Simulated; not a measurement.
# Pd4Lu4Pb2, a composed functional: a self-consistent calculation at fixed positions

Program: an electronic-structure code (development build), plane waves with its own PAW datasets. The cell matches entry 1532880 of the Crystallography Open Database, at 1.048 times its volume per atom.

## Input

Lengths are in Å, energies in eV and positions fractional. Keys for the starting density, mixing and convergence are left out.

```yaml
crystal:
  lattice:
    - [7.81347545, 0.0, 0.0]
    - [0.0, 7.81347545, 0.0]
    - [0.0, 0.0, 3.61564945]
  atoms:
    - { symbol: Pd, position: [0.3717, 0.8717, 0.0] }
    - { symbol: Pd, position: [0.1283, 0.3717, 0.0] }
    - { symbol: Pd, position: [0.6283, 0.1283, 0.0] }
    - { symbol: Pd, position: [0.8717, 0.6283, 0.0] }
    - { symbol: Lu, position: [0.1684, 0.6684, 0.5] }
    - { symbol: Lu, position: [0.3316, 0.1684, 0.5] }
    - { symbol: Lu, position: [0.8316, 0.3316, 0.5] }
    - { symbol: Lu, position: [0.6684, 0.8316, 0.5] }
    - { symbol: Pb, position: [0.0, 0.0, 0.0] }
    - { symbol: Pb, position: [0.5, 0.5, 0.0] }
kpoints:
  mp_grid: { grid: [3, 3, 5], shift: [0.5, 0.5, 0.0] }
magnetization:
  spin_polarized: false
scf:
  occupations: { method: gaussian, width: 0.1635 }
  lower_state_search: "off"
hamiltonian:
  pseudopotentials: { kind: paw }
  xc: { exchange: r2scan, correlation: pbe }
basis:
  ecutwfc: 500
```

## Result

- Free energy: -110752.8890 eV per cell, -11075.2889 eV per atom (its zero depends on the PAW datasets)
- Energy extrapolated to zero smearing: -110752.8435 eV per cell
- Valence electrons: 200
- k-points at the start of the run: 9
- Spin: not polarised

Electrons near each atom are the smooth valence density's integral over a sphere (radii in Å: Pd 1.40, Lu 1.40, Pb 1.40). The spheres may overlap, only waves up to 11 Å⁻¹ are summed, and the values aren't ionic charges.

| Atom | Electrons |
|---|---|
| Pd 1 | 17.40 |
| Pd 2 | 17.40 |
| Pd 3 | 17.40 |
| Pd 4 | 17.40 |
| Lu 5 | 22.82 |
| Lu 6 | 22.82 |
| Lu 7 | 22.82 |
| Lu 8 | 22.82 |
| Pb 9 | 12.07 |
| Pb 10 | 12.07 |

Long-wave Fourier components of the smooth valence density, as its integral over the cell times exp(-iG·r), in electrons:

| h k l | d, Å | Re | Im |
|---|---|---|---|
| 1 1 0 | 5.525 | -28.5 | 0.00 |
| 1 -1 0 | 5.525 | -28.5 | 0.00 |
| 0 2 0 | 3.907 | -23.9 | 0.00 |
| 2 0 0 | 3.907 | -23.9 | 0.00 |
| 0 0 1 | 3.616 | -4.33 | 0.00 |
| 1 2 0 | 3.494 | -17.8 | 0.00 |
| 1 -2 0 | 3.494 | 17.8 | 0.00 |
| 2 1 0 | 3.494 | 17.8 | 0.00 |
| 2 -1 0 | 3.494 | -17.8 | 0.00 |
| 1 1 1 | 3.025 | 9.20 | 0.00 |
| 1 1 -1 | 3.025 | 9.20 | 0.00 |
| 1 -1 1 | 3.025 | 9.20 | 0.00 |
| 1 -1 -1 | 3.025 | 9.20 | 0.00 |
| 2 2 0 | 2.763 | 31.4 | 0.00 |

This state isn't known to be the ground state.
